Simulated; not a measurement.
# Ta2H8Er2, r2SCAN +U: a self-consistent calculation at fixed positions

Program: an electronic-structure code (development build), plane waves with its own PAW datasets. The cell is a known structure type with other elements put in, then strained and with its atoms displaced. It was generated, and needn't be a real material.

## Input

Lengths are in Å, energies in eV and positions fractional. Keys for the starting density, mixing and convergence are left out.

```yaml
crystal:
  lattice:
    - [5.231526, 0.03925, 0.125891]
    - [0.040349, 5.370208, 0.094184]
    - [-0.467423, 0.083389, 4.803273]
  atoms:
    - { symbol: Ta, position: [0.23627, 0.307738, 0.004666] }
    - { symbol: Ta, position: [0.773237, 0.685931, 0.005737] }
    - { symbol: H, position: [0.446668, 0.436836, 0.253852] }
    - { symbol: H, position: [0.011812, 0.431284, 0.719569] }
    - { symbol: H, position: [0.523772, 0.573749, 0.74589] }
    - { symbol: H, position: [0.986595, 0.562385, 0.276055] }
    - { symbol: H, position: [0.099901, 0.061912, 0.24482] }
    - { symbol: H, position: [0.362294, 0.076653, 0.745692] }
    - { symbol: H, position: [0.91392, 0.903658, 0.758941] }
    - { symbol: H, position: [0.616969, 0.886217, 0.268359] }
    - { symbol: Er, position: [0.251988, 0.768181, 0.475065] }
    - { symbol: Er, position: [0.729514, 0.222791, 0.517277] }
kpoints:
  mp_grid: { grid: [4, 4, 4], shift: [0.5, 0.0, 0.0] }
magnetization:
  spin_polarized: false
scf:
  occupations: { method: fermi_dirac, width: 0.0589 }
hamiltonian:
  pseudopotentials: { kind: paw }
  xc: r2scan
  hubbard:
    projectors: all-electron-ortho-atomic
    sites: [{ species: Ta, l: d, u_eff: 2.65 }]
basis:
  ecutwfc: 500
```

## Result

- Free energy: -44204.7883 eV per cell, -3683.7324 eV per atom (its zero depends on the PAW datasets)
- Energy extrapolated to zero smearing: -44204.5781 eV per cell
- Valence electrons: 78
- k-points at the start of the run: 32
- Spin: not polarised

Electrons near each atom are the smooth valence density's integral over a sphere (radii in Å: Ta 1.40, H 0.66, Er 1.40). The spheres may overlap, only waves up to 11 Å⁻¹ are summed, and the values aren't ionic charges.

| Atom | Electrons |
|---|---|
| Ta 1 | 11.08 |
| Ta 2 | 11.10 |
| H 3 | 0.76 |
| H 4 | 0.73 |
| H 5 | 0.72 |
| H 6 | 0.76 |
| H 7 | 0.72 |
| H 8 | 0.70 |
| H 9 | 0.72 |
| H 10 | 0.71 |
| Er 11 | 20.07 |
| Er 12 | 19.99 |

Eigenvalues of the Hubbard occupation matrices (for one spin):

- Ta 1 5d: 0.25 0.28 0.34 0.44 0.63
- Ta 2 5d: 0.24 0.28 0.32 0.46 0.65

Long-wave Fourier components of the smooth valence density, as its integral over the cell times exp(-iG·r), in electrons:

| h k l | d, Å | Re | Im |
|---|---|---|---|
| 0 1 0 | 5.367 | -2.57 | 0.39 |
| 1 0 0 | 5.218 | 0.05 | -0.55 |
| 0 0 1 | 4.811 | -17.1 | -1.53 |
| 1 1 0 | 3.776 | 15.3 | 2.76 |
| 1 -1 0 | 3.708 | -17.2 | -1.72 |
| 1 0 -1 | 3.674 | 8.30 | 0.14 |
| 0 1 1 | 3.647 | -5.90 | 0.10 |
| 0 1 -1 | 3.521 | -14.4 | -0.46 |
| 1 0 1 | 3.415 | -0.23 | -0.22 |
| 1 -1 -1 | 3.052 | 40.7 | -0.04 |
| 1 1 -1 | 3.012 | -39.9 | -2.00 |
| 1 1 1 | 2.930 | -39.7 | -2.56 |
| 1 -1 1 | 2.834 | 38.3 | 0.45 |
| 0 2 0 | 2.684 | -31.3 | -1.55 |

This state isn't known to be the ground state.
